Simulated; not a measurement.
# Ga4BiEr, r2SCAN +U: a self-consistent calculation at fixed positions

Program: an electronic-structure code (development build), plane waves with its own PAW datasets. The cell is a crystal's, with a point defect. It was generated, and needn't be a real material.

## Input

Lengths are in Å, energies in eV and positions fractional. Keys for the starting density, mixing and convergence are left out.

```yaml
crystal:
  lattice:
    - [4.410299, -0.060456, 0.057012]
    - [-2.203595, 3.774575, 4.07074]
    - [2.311418, -3.746109, 4.101681]
  atoms:
    - { symbol: Ga, position: [0.352631, 0.070952, 0.412494] }
    - { symbol: Ga, position: [0.3219, 0.571474, 0.930471] }
    - { symbol: Ga, position: [0.694173, 0.40734, 0.133765] }
    - { symbol: Ga, position: [0.607187, 0.861843, 0.590298] }
    - { symbol: Bi, position: [0.942503, 0.973059, 0.08204] }
    - { symbol: Er, position: [0.989319, 0.467435, 0.451723], spin: 3.0 }
kpoints:
  mp_grid: { grid: [5, 3, 4], shift: [0.5, 0.5, 0.5] }
magnetization:
  spin_polarized: true
scf:
  occupations: { method: gaussian, width: 0.0218 }
hamiltonian:
  pseudopotentials: { kind: paw }
  xc: r2scan
  hubbard:
    projectors: all-electron-ortho-atomic
    sites: [{ species: Er, l: f, u_eff: 4.36 }]
basis:
  ecutwfc: 500
```

## Result

- Free energy: -39671.3295 eV per cell, -6611.8882 eV per atom (its zero depends on the PAW datasets)
- Energy extrapolated to zero smearing: -39671.3290 eV per cell
- Valence electrons: 89
- k-points at the start of the run: 30
- Spin: collinear
- Total spin moment of the cell: about 3.1 μB

Electrons near each atom are the smooth valence density's integral over a sphere (radii in Å: Ga 1.40, Bi 1.40, Er 1.40). The spheres may overlap, only waves up to 11 Å⁻¹ are summed, and the values aren't ionic charges. The spin moments are the program's own, from other spheres that don't overlap.

| Atom | Electrons | Spin moment, μB |
|---|---|---|
| Ga 1 | 12.22 | 0.00 |
| Ga 2 | 12.14 | 0.00 |
| Ga 3 | 12.31 | 0.00 |
| Ga 4 | 12.14 | 0.00 |
| Bi 5 | 12.79 | -0.01 |
| Er 6 | 19.80 | 3.04 |

Eigenvalues of the Hubbard occupation matrices (spin up; spin down):

- Er 6 4f: 1.00 1.00 1.00 1.00 1.00 1.00 1.00; 0.01 0.01 0.01 1.00 1.00 1.00 1.00

Long-wave Fourier components of the smooth valence density, as its integral over the cell times exp(-iG·r), in electrons:

| h k l | d, Å | Re | Im |
|---|---|---|---|
| 0 1 0 | 5.529 | -8.69 | 0.67 |
| 0 0 1 | 5.488 | -8.86 | -15.1 |
| 0 1 1 | 4.085 | -16.6 | 3.47 |
| 1 0 1 | 3.923 | 3.49 | -8.29 |
| 1 -1 1 | 3.842 | 3.45 | 4.85 |
| 1 -1 0 | 3.837 | -11.3 | 4.59 |
| 1 0 0 | 3.749 | 3.28 | 3.14 |
| 0 1 -1 | 3.729 | 8.77 | 0.70 |
| 1 0 2 | 2.826 | 34.4 | -1.32 |
| 1 1 1 | 2.799 | 36.0 | 10.9 |
| 1 -2 0 | 2.772 | 38.6 | -8.90 |
| 0 2 0 | 2.764 | 32.1 | 10.7 |
| 0 0 2 | 2.744 | 26.8 | -0.51 |
| 1 -1 2 | 2.732 | -7.37 | -4.37 |

This state isn't known to be the ground state. An open f shell has many self-consistent states, and a run often ends in a higher one.
